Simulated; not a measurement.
# W2Se4, a composed functional: a self-consistent calculation at fixed positions

Program: an electronic-structure code (development build), plane waves with its own PAW datasets. The cell is a known structure type with other elements put in, at an estimated volume. It was generated, and needn't be a real material.

## Input

Lengths are in Å, energies in eV and positions fractional. Keys for the starting density, mixing and convergence are left out.

```yaml
crystal:
  lattice:
    - [1.64351824, 2.84665604, 0.0]
    - [-1.64351824, 2.84665604, 0.0]
    - [0.0, 0.0, 12.84604831]
  atoms:
    - { symbol: W, position: [0.33333, 0.33334, 0.25] }
    - { symbol: W, position: [0.66666, 0.66667, 0.75] }
    - { symbol: Se, position: [0.33333, 0.33334, 0.6225] }
    - { symbol: Se, position: [0.66666, 0.66667, 0.1225] }
    - { symbol: Se, position: [0.33333, 0.33334, 0.8775] }
    - { symbol: Se, position: [0.66667, 0.66667, 0.3775] }
kpoints:
  mp_grid: { grid: [6, 6, 2], shift: [0.0, 0.0, 0.0] }
magnetization:
  spin_polarized: false
scf:
  occupations: { method: fermi_dirac }
  lower_state_search: "off"
hamiltonian:
  pseudopotentials: { kind: paw }
  xc: { exchange: r2scan, correlation: pbesol }
basis:
  ecutwfc: 500
```

## Result

- Free energy: -42759.3520 eV per cell, -7126.5587 eV per atom (its zero depends on the PAW datasets)
- Energy extrapolated to zero smearing: -42759.3518 eV per cell
- Valence electrons: 92
- k-points at the start of the run: 14
- Spin: not polarised

Electrons near each atom are the smooth valence density's integral over a sphere (radii in Å: W 1.40, Se 1.40). The spheres may overlap, only waves up to 11 Å⁻¹ are summed, and the values aren't ionic charges.

| Atom | Electrons |
|---|---|
| W 1 | 12.63 |
| W 2 | 12.63 |
| Se 3 | 15.36 |
| Se 4 | 15.36 |
| Se 5 | 15.36 |
| Se 6 | 15.36 |

Long-wave Fourier components of the smooth valence density, as its integral over the cell times exp(-iG·r), in electrons:

| h k l | d, Å | Re | Im |
|---|---|---|---|
| 0 0 2 | 6.423 | -22.0 | 0.00 |
| 0 0 4 | 3.212 | -29.5 | 0.00 |
| 0 1 0 | 2.847 | -28.0 | 0.00 |
| 1 0 0 | 2.847 | -28.0 | 0.00 |
| 1 1 0 | 2.847 | -28.0 | 0.00 |
| 0 1 1 | 2.779 | 13.4 | 0.00 |
| 0 1 -1 | 2.779 | -13.4 | 0.00 |
| 1 0 1 | 2.779 | 13.4 | 0.00 |
| 1 0 -1 | 2.779 | -13.4 | 0.00 |
| 1 1 1 | 2.779 | -13.4 | 0.00 |
| 1 1 -1 | 2.779 | 13.4 | 0.00 |
| 0 1 2 | 2.603 | 5.43 | 0.00 |
| 0 1 -2 | 2.603 | 5.43 | 0.00 |
| 1 0 2 | 2.603 | 5.43 | 0.00 |

This state isn't known to be the ground state.
